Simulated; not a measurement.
# Ni4In2, HSE06: a self-consistent calculation at fixed positions

Program: an electronic-structure code (development build), plane waves with its own PAW datasets. The cell is strained, with displaced atoms. It was generated, and needn't be a real material.

## Input

Lengths are in Å, energies in eV and positions fractional. Keys for the starting density, mixing and convergence are left out.

```yaml
crystal:
  lattice:
    - [2.011734, 3.497343, -0.002121]
    - [-2.043437, 3.515647, -0.003076]
    - [0.001173, -0.003684, 4.951772]
  atoms:
    - { symbol: Ni, position: [0.02122, 0.961919, 0.998746], spin: 2.0 }
    - { symbol: Ni, position: [0.990799, 0.999908, 0.488744], spin: 2.0 }
    - { symbol: In, position: [0.340621, 0.359325, 0.242816] }
    - { symbol: In, position: [0.641454, 0.658425, 0.769334] }
    - { symbol: Ni, position: [0.315489, 0.359632, 0.768518], spin: 2.0 }
    - { symbol: Ni, position: [0.659944, 0.65756, 0.254567], spin: 2.0 }
kpoints:
  mp_grid: { grid: [5, 5, 4], shift: [0, 0, 0] }
magnetization:
  spin_polarized: true
scf:
  occupations: { method: fermi_dirac }
hamiltonian:
  pseudopotentials: { kind: paw }
  xc: hse06
basis:
  ecutwfc: 420
```

## Result

- Free energy: -34552.4941 eV per cell, -5758.7490 eV per atom (its zero depends on the PAW datasets)
- Energy extrapolated to zero smearing: -34552.4567 eV per cell
- Valence electrons: 98
- k-points at the start of the run: 51
- Spin: collinear
- Total spin moment of the cell: about 1.3 μB

Electrons near each atom are the smooth valence density's integral over a sphere (radii in Å: Ni 1.38, In 1.40). The spheres may overlap, only waves up to 11 Å⁻¹ are summed, and the values aren't ionic charges. The spin moments are the program's own, from other spheres that don't overlap.

| Atom | Electrons | Spin moment, μB |
|---|---|---|
| Ni 1 | 18.16 | 0.44 |
| Ni 2 | 17.90 | 0.80 |
| In 3 | 12.27 | -0.01 |
| In 4 | 12.20 | -0.01 |
| Ni 5 | 18.43 | 0.11 |
| Ni 6 | 18.46 | 0.08 |

Long-wave Fourier components of the smooth valence density, as the integral over the cell of the density times exp(-iG·r), in electrons:

| h k l | d, Å | Re | Im |
|---|---|---|---|
| 0 0 1 | 4.952 | 3.23 | -1.18 |
| 0 1 0 | 3.524 | 1.31 | 5.02 |
| 1 1 0 | 3.506 | 11.2 | 2.11 |
| 1 0 0 | 3.497 | 5.30 | -2.74 |
| 0 1 -1 | 2.873 | -11.6 | 3.44 |
| 0 1 1 | 2.870 | 8.03 | 0.87 |
| 1 1 -1 | 2.864 | 9.43 | 3.20 |
| 1 1 1 | 2.860 | -11.2 | 0.52 |
| 1 0 -1 | 2.857 | -13.1 | -4.31 |
| 1 0 1 | 2.856 | 10.7 | -3.51 |
| 0 0 2 | 2.476 | -12.2 | 6.43 |
| 1 2 0 | 2.033 | 50.8 | 3.09 |
| 1 -1 0 | 2.027 | 51.0 | 0.57 |
| 0 1 -2 | 2.027 | 38.9 | 2.01 |

This state isn't known to be the ground state.
